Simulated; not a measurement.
# Se4Yb4P4, r2SCAN: a self-consistent calculation at fixed positions

Program: an electronic-structure code (development build), plane waves with its own PAW datasets. The cell is a known structure type with other elements put in, then strained and with its atoms displaced. It was generated, and needn't be a real material.

## Input

Lengths are in Å, energies in eV and positions fractional. Keys for the starting density, mixing and convergence are left out.

```yaml
crystal:
  lattice:
    - [9.976838, 0.11447, -0.001968]
    - [0.072918, 6.235776, 0.130271]
    - [-0.00081, 0.084179, 4.119454]
  atoms:
    - { symbol: Se, position: [0.423345, 0.229566, 0.257137] }
    - { symbol: Se, position: [0.57685, 0.761205, 0.754415] }
    - { symbol: Se, position: [0.917927, 0.263299, 0.248252] }
    - { symbol: Se, position: [0.076266, 0.739484, 0.757322] }
    - { symbol: Yb, position: [0.162221, 0.025313, 0.241708] }
    - { symbol: Yb, position: [0.835386, 0.965654, 0.744211] }
    - { symbol: Yb, position: [0.664514, 0.47001, 0.254074] }
    - { symbol: Yb, position: [0.331468, 0.53684, 0.756525] }
    - { symbol: P, position: [0.471636, 0.099328, 0.753639] }
    - { symbol: P, position: [0.531605, 0.904331, 0.239499] }
    - { symbol: P, position: [0.967733, 0.398328, 0.742224] }
    - { symbol: P, position: [0.034059, 0.603585, 0.243015] }
kpoints:
  mp_grid: { grid: [2, 3, 5], shift: [0.5, 0.0, 0.5] }
magnetization:
  spin_polarized: false
scf:
  occupations: { method: fermi_dirac }
  lower_state_search: standard
hamiltonian:
  pseudopotentials: { kind: paw }
  xc: r2scan
basis:
  ecutwfc: 500
```

## Result

- Free energy: -80171.8949 eV per cell, -6680.9912 eV per atom (its zero depends on the PAW datasets)
- Energy extrapolated to zero smearing: -80171.7161 eV per cell
- Valence electrons: 180
- k-points at the start of the run: 15
- Spin: not polarised

Electrons near each atom are the smooth valence density's integral over a sphere (radii in Å: Se 1.40, Yb 1.40, P 1.39). The spheres may overlap, only waves up to 11 Å⁻¹ are summed, and the values aren't ionic charges.

| Atom | Electrons |
|---|---|
| Se 1 | 15.65 |
| Se 2 | 15.63 |
| Se 3 | 15.58 |
| Se 4 | 15.65 |
| Yb 5 | 22.06 |
| Yb 6 | 22.06 |
| Yb 7 | 22.06 |
| Yb 8 | 22.04 |
| P 9 | 5.05 |
| P 10 | 5.05 |
| P 11 | 4.91 |
| P 12 | 4.96 |

Long-wave Fourier components of the smooth valence density, as its integral over the cell times exp(-iG·r), in electrons:

| h k l | d, Å | Re | Im |
|---|---|---|---|
| 1 0 0 | 9.975 | 0.52 | 0.44 |
| 0 1 0 | 6.231 | 1.02 | 2.17 |
| 1 1 0 | 5.340 | 27.1 | 0.15 |
| 1 -1 0 | 5.230 | 24.3 | -0.85 |
| 2 0 0 | 4.987 | 4.20 | -0.49 |
| 0 0 1 | 4.117 | 1.35 | 0.01 |
| 2 1 0 | 3.938 | 33.1 | 0.09 |
| 2 -1 0 | 3.850 | -29.2 | 0.89 |
| 1 0 -1 | 3.807 | -0.05 | -2.64 |
| 1 0 1 | 3.804 | 1.15 | -1.92 |
| 0 1 1 | 3.502 | -55.8 | 0.92 |
| 0 1 -1 | 3.371 | 55.2 | 1.91 |
| 3 0 0 | 3.325 | -1.14 | 0.69 |
| 1 1 1 | 3.317 | -58.0 | -1.41 |

This state isn't known to be the ground state.
